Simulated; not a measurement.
# In4Al, a composed functional: a self-consistent calculation at fixed positions

Program: an electronic-structure code (development build), plane waves with its own PAW datasets. The cell is a crystal's, with a point defect. It was generated, and needn't be a real material.

## Input

Lengths are in Å, energies in eV and positions fractional. Keys for the starting density, mixing and convergence are left out.

```yaml
crystal:
  lattice:
    - [1.6831, 1.718543, 2.582805]
    - [5.104336, -1.766703, -2.587319]
    - [1.662458, 5.204833, -2.601559]
  atoms:
    - { symbol: In, position: [0.95639, 0.995284, 0.010657] }
    - { symbol: In, position: [0.465041, 0.470546, 0.011706] }
    - { symbol: In, position: [0.778648, 0.245063, 0.519938] }
    - { symbol: In, position: [0.236336, 0.792778, 0.483451] }
    - { symbol: Al, position: [0.512793, 0.139984, 0.247337] }
kpoints:
  mp_grid: { grid: [4, 2, 2], shift: [0, 0, 0] }
magnetization:
  spin_polarized: false
scf:
  occupations: { method: fermi_dirac }
hamiltonian:
  pseudopotentials: { kind: paw }
  xc:
    exchange: pbe
    correlation: pbe
    exx: { coeff: 0.259, omega: 0.131 }
basis:
  ecutwfc: 420
```

## Result

The hybrid ran on the mesh above. Its free energy and density were then corrected to a 5×3×3 mesh, by adding the change that a PBE run showed between the two meshes.

- Free energy: -22940.0517 eV per cell, -4588.0103 eV per atom (its zero depends on the PAW datasets)
- Valence electrons: 55
- k-points at the start of the run: 12
- Spin: not polarised

Electrons near each atom are the smooth valence density's integral over a sphere (radii in Å: In 1.40, Al 1.40). The spheres may overlap, only waves up to 11 Å⁻¹ are summed, and the values aren't ionic charges.

| Atom | Electrons |
|---|---|
| In 1 | 11.63 |
| In 2 | 11.50 |
| In 3 | 11.59 |
| In 4 | 11.49 |
| Al 5 | 3.17 |

Long-wave Fourier components of the smooth valence density, as its integral over the cell times exp(-iG·r), in electrons:

| h k l | d, Å | Re | Im |
|---|---|---|---|
| 0 1 0 | 5.878 | 4.74 | -3.65 |
| 0 0 1 | 5.781 | 0.12 | -3.26 |
| 0 1 1 | 4.563 | -1.80 | -2.39 |
| 0 1 -1 | 3.788 | -3.50 | -0.20 |
| 1 0 0 | 3.414 | 1.22 | 0.47 |
| 1 0 1 | 3.323 | -3.98 | 1.55 |
| 1 -1 0 | 3.084 | -0.09 | 0.64 |
| 0 2 0 | 2.939 | 0.45 | 5.97 |
| 1 1 1 | 2.908 | 0.15 | 6.92 |
| 0 0 2 | 2.891 | 28.1 | -2.36 |
| 1 -1 1 | 2.878 | 27.4 | 2.20 |
| 0 2 1 | 2.840 | 27.2 | -1.37 |
| 1 1 0 | 2.836 | 27.2 | 3.01 |
| 0 1 2 | 2.807 | -1.40 | -0.58 |

This state isn't known to be the ground state.
